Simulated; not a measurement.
# CoPt2Cr, BLYP +U: a self-consistent calculation at fixed positions

Program: an electronic-structure code (development build), plane waves with its own PAW datasets. The cell is strained, with displaced atoms. It was generated, and needn't be a real material.

## Input

Lengths are in Å, energies in eV and positions fractional. Keys for the starting density, mixing and convergence are left out.

```yaml
crystal:
  lattice:
    - [3.866742, -0.000603, 0.002798]
    - [-0.000603, 3.884833, 0.118534]
    - [0.002744, 0.116268, 3.679535]
  atoms:
    - { symbol: Co, position: [0.538583, 0.431255, 0.01546] }
    - { symbol: Pt, position: [0.981043, 0.434589, 0.570931] }
    - { symbol: Pt, position: [0.422851, 0.005844, 0.492496] }
    - { symbol: Cr, position: [0.013716, 0.917688, 0.035231] }
kpoints:
  mp_grid: { grid: [5, 5, 5], shift: [0.5, 0.5, 0.0] }
magnetization:
  spin_polarized: false
scf:
  occupations: { method: cold, width: 0.0165 }
  lower_state_search: "off"
hamiltonian:
  pseudopotentials: { kind: paw }
  xc: blyp
  hubbard:
    projectors: all-electron-ortho-atomic
    sites:
      - { species: Co, l: d, u_eff: 6.79 }
      - { species: Cr, l: d, u_eff: 4.85 }
basis:
  ecutwfc: 420
```

## Result

- Free energy: -33606.3281 eV per cell, -8401.5820 eV per atom (its zero depends on the PAW datasets)
- Energy extrapolated to zero smearing: -33606.3282 eV per cell
- Valence electrons: 67
- k-points at the start of the run: 63
- Spin: not polarised

Electrons near each atom are the smooth valence density's integral over a sphere (radii in Å: Co 1.39, Pt 1.40, Cr 1.40). The spheres may overlap, only waves up to 11 Å⁻¹ are summed, and the values aren't ionic charges.

| Atom | Electrons |
|---|---|
| Co 1 | 16.99 |
| Pt 2 | 17.36 |
| Pt 3 | 17.39 |
| Cr 4 | 13.58 |

Eigenvalues of the Hubbard occupation matrices (for one spin):

- Co 1 3d: 0.17 0.92 0.93 0.96 0.98
- Cr 4 3d: 0.15 0.18 0.30 0.90 0.94

Long-wave Fourier components of the smooth valence density, as its integral over the cell times exp(-iG·r), in electrons:

| h k l | d, Å | Re | Im |
|---|---|---|---|
| 0 1 0 | 3.879 | -2.35 | -6.31 |
| 1 0 0 | 3.867 | -1.52 | -2.14 |
| 0 0 1 | 3.674 | -0.17 | 1.23 |
| 0 1 1 | 2.754 | -2.94 | -1.87 |
| 1 -1 0 | 2.739 | -1.56 | -14.6 |
| 1 1 0 | 2.738 | 2.42 | -3.40 |
| 1 0 1 | 2.666 | -3.80 | 9.36 |
| 1 0 -1 | 2.662 | -2.68 | 1.79 |
| 0 1 -1 | 2.589 | -7.09 | 7.60 |
| 1 1 1 | 2.244 | 32.2 | 6.82 |
| 1 -1 -1 | 2.243 | 30.1 | -3.80 |
| 1 -1 1 | 2.152 | 23.5 | -13.3 |
| 1 1 -1 | 2.150 | 26.3 | 16.0 |
| 0 2 0 | 1.940 | 19.4 | 16.6 |

A later search on this cell and these settings reached a state 1.5 meV per atom lower, so the state above isn't the ground state.
